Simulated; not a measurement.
# As2Pt2Be2, r2SCAN: a self-consistent calculation at fixed positions

Program: an electronic-structure code (development build), plane waves with its own PAW datasets. The cell is a known structure type with other elements put in, at an estimated volume. It was generated, and needn't be a real material.

## Input

Lengths are in Å, energies in eV and positions fractional. Keys for the starting density, mixing and convergence are left out.

```yaml
crystal:
  lattice:
    - [3.853654, 0.0, 0.0]
    - [0.0, 3.853654, 0.0]
    - [0.0, 0.0, 6.392605]
  atoms:
    - { symbol: As, position: [0.0, 0.5, 0.7783] }
    - { symbol: As, position: [0.5, 0.0, 0.2217] }
    - { symbol: Pt, position: [0.0, 0.5, 0.353] }
    - { symbol: Pt, position: [0.5, 0.0, 0.647] }
    - { symbol: Be, position: [0.0, 0.0, 0.0] }
    - { symbol: Be, position: [0.5, 0.5, 0.0] }
kpoints:
  mp_grid: { grid: [5, 5, 3], shift: [0.0, 0.0, 0.5] }
magnetization:
  spin_polarized: false
scf:
  occupations: { method: cold, width: 0.1488 }
  lower_state_search: "off"
hamiltonian:
  pseudopotentials: { kind: paw }
  xc: r2scan
basis:
  ecutwfc: 500
```

## Result

- Free energy: -34987.4736 eV per cell, -5831.2456 eV per atom (its zero depends on the PAW datasets)
- Energy extrapolated to zero smearing: -34987.4665 eV per cell
- Valence electrons: 70
- k-points at the start of the run: 12
- Spin: not polarised

Electrons near each atom are the smooth valence density's integral over a sphere (radii in Å: As 1.40, Pt 1.40, Be 1.31). The spheres may overlap, only waves up to 11 Å⁻¹ are summed, and the values aren't ionic charges.

| Atom | Electrons |
|---|---|
| As 1 | 14.17 |
| As 2 | 14.17 |
| Pt 3 | 16.78 |
| Pt 4 | 16.78 |
| Be 5 | 1.80 |
| Be 6 | 1.80 |

Long-wave Fourier components of the smooth valence density, as its integral over the cell times exp(-iG·r), in electrons:

| h k l | d, Å | Re | Im |
|---|---|---|---|
| 0 0 1 | 6.393 | -11.5 | 0.00 |
| 0 1 1 | 3.300 | 0.00 | -2.05 |
| 0 1 -1 | 3.300 | 0.00 | 2.05 |
| 1 0 1 | 3.300 | 0.00 | 2.05 |
| 1 0 -1 | 3.300 | 0.00 | -2.05 |
| 0 0 2 | 3.196 | -24.6 | 0.00 |
| 1 1 0 | 2.725 | -37.8 | 0.00 |
| 1 -1 0 | 2.725 | -37.8 | 0.00 |
| 1 1 1 | 2.507 | 8.08 | 0.00 |
| 1 1 -1 | 2.507 | 8.08 | 0.00 |
| 1 -1 1 | 2.507 | 8.08 | 0.00 |
| 1 -1 -1 | 2.507 | 8.08 | 0.00 |
| 0 1 2 | 2.460 | 0.00 | -23.0 |
| 0 1 -2 | 2.460 | 0.00 | 23.0 |

This state isn't known to be the ground state.
